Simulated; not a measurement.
# VF3K, r2SCAN with spin-orbit coupling: a self-consistent calculation at fixed positions

Program: an electronic-structure code (development build), plane waves with its own PAW datasets. The cell is strained, with displaced atoms. It was generated, and needn't be a real material.

## Input

Lengths are in Å, energies in eV and positions fractional. Keys for the starting density, mixing and convergence are left out.

```yaml
crystal:
  lattice:
    - [4.179297, 0.022806, 0.001497]
    - [0.022806, 4.034764, 0.013764]
    - [0.001497, 0.013764, 4.143004]
  atoms:
    - { symbol: V, position: [0.485371, 0.432012, 0.514794], spin: 2, spin_axis: [0.00036, 0.00332, 0.99999] }
    - { symbol: F, position: [0.462676, 0.508513, 0.98488] }
    - { symbol: F, position: [0.99142, 0.51048, 0.453517] }
    - { symbol: F, position: [0.512614, 0.018182, 0.512335] }
    - { symbol: K, position: [0.997783, 0.990441, 0.957963] }
kpoints:
  mp_grid: { grid: [4, 5, 4], shift: [0.0, 0.5, 0.5] }
magnetization:
  noncollinear: true
  spin_orbit: true
scf:
  occupations: { method: fermi_dirac }
hamiltonian:
  pseudopotentials: { kind: paw_fr }
  xc: r2scan
basis:
  ecutwfc: 500
```

## Result

- Free energy: -6892.5297 eV per cell, -1378.5059 eV per atom (its zero depends on the PAW datasets)
- Energy extrapolated to zero smearing: -6892.5295 eV per cell
- Valence electrons: 43
- k-points at the start of the run: 80
- Spin: spinor wavefunctions
- Total spin moment of the cell: about (0.0, 0.0, 3.0) μB

Electrons near each atom are the smooth valence density's integral over a sphere (radii in Å: V 1.40, F 0.96, K 1.40). The spheres may overlap, only waves up to 11 Å⁻¹ are summed, and the values aren't ionic charges. The spin moments are the program's own, under a smooth weight round each atom that overlaps its neighbours', so an atom can show some of a neighbour's spin and they needn't add up to the total.

| Atom | Electrons | Spin moment (x, y, z), μB |
|---|---|---|
| V 1 | 13.11 | 0.00, 0.01, 2.41 |
| F 2 | 6.77 | 0.00, 0.00, 0.22 |
| F 3 | 6.75 | 0.00, 0.00, 0.18 |
| F 4 | 6.89 | 0.00, 0.00, 0.44 |
| K 5 | 7.84 | 0.00, 0.00, 0.01 |

Long-wave Fourier components of the smooth valence density, as its integral over the cell times exp(-iG·r), in electrons:

| h k l | d, Å | Re | Im |
|---|---|---|---|
| 1 0 0 | 4.179 | -9.68 | -1.46 |
| 0 0 1 | 4.143 | -9.81 | 1.87 |
| 0 1 0 | 4.035 | -9.02 | -3.66 |
| 1 0 1 | 2.943 | 8.16 | -3.16 |
| 1 0 -1 | 2.941 | 7.70 | 0.84 |
| 1 1 0 | 2.919 | 6.63 | 6.58 |
| 0 1 1 | 2.900 | 6.96 | 6.30 |
| 1 -1 0 | 2.887 | 7.02 | -2.23 |
| 0 1 -1 | 2.881 | 6.15 | 2.20 |
| 1 1 1 | 2.392 | 11.0 | -0.32 |
| 1 1 -1 | 2.380 | 12.1 | -6.40 |
| 1 -1 -1 | 2.373 | 10.8 | 1.15 |
| 1 -1 1 | 2.364 | 10.8 | 7.24 |
| 2 0 0 | 2.090 | 21.4 | 2.90 |

This state isn't known to be the ground state.
